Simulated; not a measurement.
# TeNi2, HSE06: a self-consistent calculation at fixed positions

Program: an electronic-structure code (development build), plane waves with its own PAW datasets. The cell is a known structure type with other elements put in, at an estimated volume. It was generated, and needn't be a real material.

## Input

Lengths are in Å, energies in eV and positions fractional. Keys for the starting density, mixing and convergence are left out.

```yaml
crystal:
  lattice:
    - [3.503257, 0.0, 0.0]
    - [-1.751628, 3.03391, 0.0]
    - [0.0, 0.0, 4.834852]
  atoms:
    - { symbol: Te, position: [0.0, 0.0, 0.0] }
    - { symbol: Ni, position: [0.33333, 0.66667, 0.25] }
    - { symbol: Ni, position: [0.66667, 0.33333, 0.75] }
kpoints:
  mp_grid: { grid: [4, 4, 2], shift: [0, 0, 0] }
magnetization:
  spin_polarized: false
scf:
  occupations: { method: fermi_dirac, width: 0.0206 }
hamiltonian:
  pseudopotentials: { kind: paw }
  xc: hse06
basis:
  ecutwfc: 420
```

## Result

The hybrid ran on the mesh above. Its free energy and density were then corrected to a 6×6×4 mesh, by adding the change that a PBE run showed between the two meshes.

- Free energy: -18658.0541 eV per cell, -6219.3514 eV per atom (its zero depends on the PAW datasets)
- Valence electrons: 52
- k-points at the start of the run: 8
- Spin: not polarised

Electrons near each atom are the smooth valence density's integral over a sphere (radii in Å: Te 1.40, Ni 1.38). The spheres may overlap, only waves up to 11 Å⁻¹ are summed, and the values aren't ionic charges.

| Atom | Electrons |
|---|---|
| Te 1 | 14.67 |
| Ni 2 | 17.90 |
| Ni 3 | 17.90 |

Long-wave Fourier components of the smooth valence density, as its integral over the cell times exp(-iG·r), in electrons:

| h k l | d, Å | Re | Im |
|---|---|---|---|
| 0 0 1 | 4.835 | 12.7 | 0.00 |
| 1 0 0 | 3.034 | -4.29 | 0.00 |
| 0 1 0 | 3.034 | -4.29 | 0.00 |
| 1 -1 0 | 3.034 | -4.29 | 0.00 |
| 1 0 1 | 2.570 | -13.9 | 0.00 |
| 1 0 -1 | 2.570 | 29.8 | 0.00 |
| 0 1 1 | 2.570 | 29.8 | 0.00 |
| 0 1 -1 | 2.570 | -13.9 | 0.00 |
| 1 -1 1 | 2.570 | 29.8 | 0.00 |
| 1 -1 -1 | 2.570 | -13.9 | 0.00 |
| 0 0 2 | 2.417 | -16.8 | 0.00 |
| 0 1 2 | 1.891 | 15.8 | 0.00 |
| 0 1 -2 | 1.891 | 15.5 | 0.00 |
| 1 0 2 | 1.891 | 15.5 | 0.00 |

This state isn't known to be the ground state.
